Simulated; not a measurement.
# Rb2O2I, a composed functional: a self-consistent calculation at fixed positions

Program: an electronic-structure code (development build), plane waves with its own PAW datasets. The cell is a known structure type with other elements put in, at an estimated volume. It was generated, and needn't be a real material.

## Input

Lengths are in Å, energies in eV and positions fractional. Keys for the starting density, mixing and convergence are left out.

```yaml
crystal:
  lattice:
    - [0.0, 4.507185, 0.0]
    - [4.507185, 0.0, 0.0]
    - [2.253593, 2.253593, -7.111312]
  atoms:
    - { symbol: Rb, position: [0.3451, 0.3451, 0.3098] }
    - { symbol: Rb, position: [0.6549, 0.6549, 0.6902] }
    - { symbol: O, position: [0.1273, 0.1273, 0.7454] }
    - { symbol: O, position: [0.8727, 0.8727, 0.2546] }
    - { symbol: I, position: [0.0, 0.0, 0.0] }
kpoints:
  mp_grid: { grid: [4, 4, 3], shift: [0.5, 0.5, 0.0] }
magnetization:
  spin_polarized: false
scf:
  occupations: { method: fermi_dirac }
  lower_state_search: "off"
hamiltonian:
  pseudopotentials: { kind: paw }
  xc: { exchange: r2scan, correlation: pbe }
basis:
  ecutwfc: 500
```

## Result

- Free energy: -15218.4493 eV per cell, -3043.6899 eV per atom (its zero depends on the PAW datasets)
- Energy extrapolated to zero smearing: -15218.3773 eV per cell
- Valence electrons: 47
- k-points at the start of the run: 16
- Spin: not polarised

Electrons near each atom are the smooth valence density's integral over a sphere (radii in Å: Rb 1.40, O 0.95, I 1.40). The spheres may overlap, only waves up to 11 Å⁻¹ are summed, and the values aren't ionic charges.

| Atom | Electrons |
|---|---|
| Rb 1 | 7.46 |
| Rb 2 | 7.46 |
| O 3 | 5.79 |
| O 4 | 5.79 |
| I 5 | 15.90 |

Long-wave Fourier components of the smooth valence density, as its integral over the cell times exp(-iG·r), in electrons:

| h k l | d, Å | Re | Im |
|---|---|---|---|
| 0 0 1 | 7.111 | 9.40 | 0.00 |
| 0 1 0 | 4.297 | 13.6 | 0.00 |
| 0 1 1 | 4.297 | 13.6 | 0.00 |
| 1 0 0 | 4.297 | 13.6 | 0.00 |
| 1 0 1 | 4.297 | 13.6 | 0.00 |
| 0 0 2 | 3.556 | -5.88 | 0.00 |
| 0 1 2 | 3.267 | 12.6 | 0.00 |
| 0 1 -1 | 3.267 | 12.6 | 0.00 |
| 1 0 2 | 3.267 | 12.6 | 0.00 |
| 1 0 -1 | 3.267 | 12.6 | 0.00 |
| 1 -1 0 | 3.187 | 28.9 | 0.00 |
| 1 1 1 | 3.187 | 28.9 | 0.00 |
| 1 1 0 | 2.908 | 6.29 | 0.00 |
| 1 1 2 | 2.908 | 6.29 | 0.00 |

This state isn't known to be the ground state.
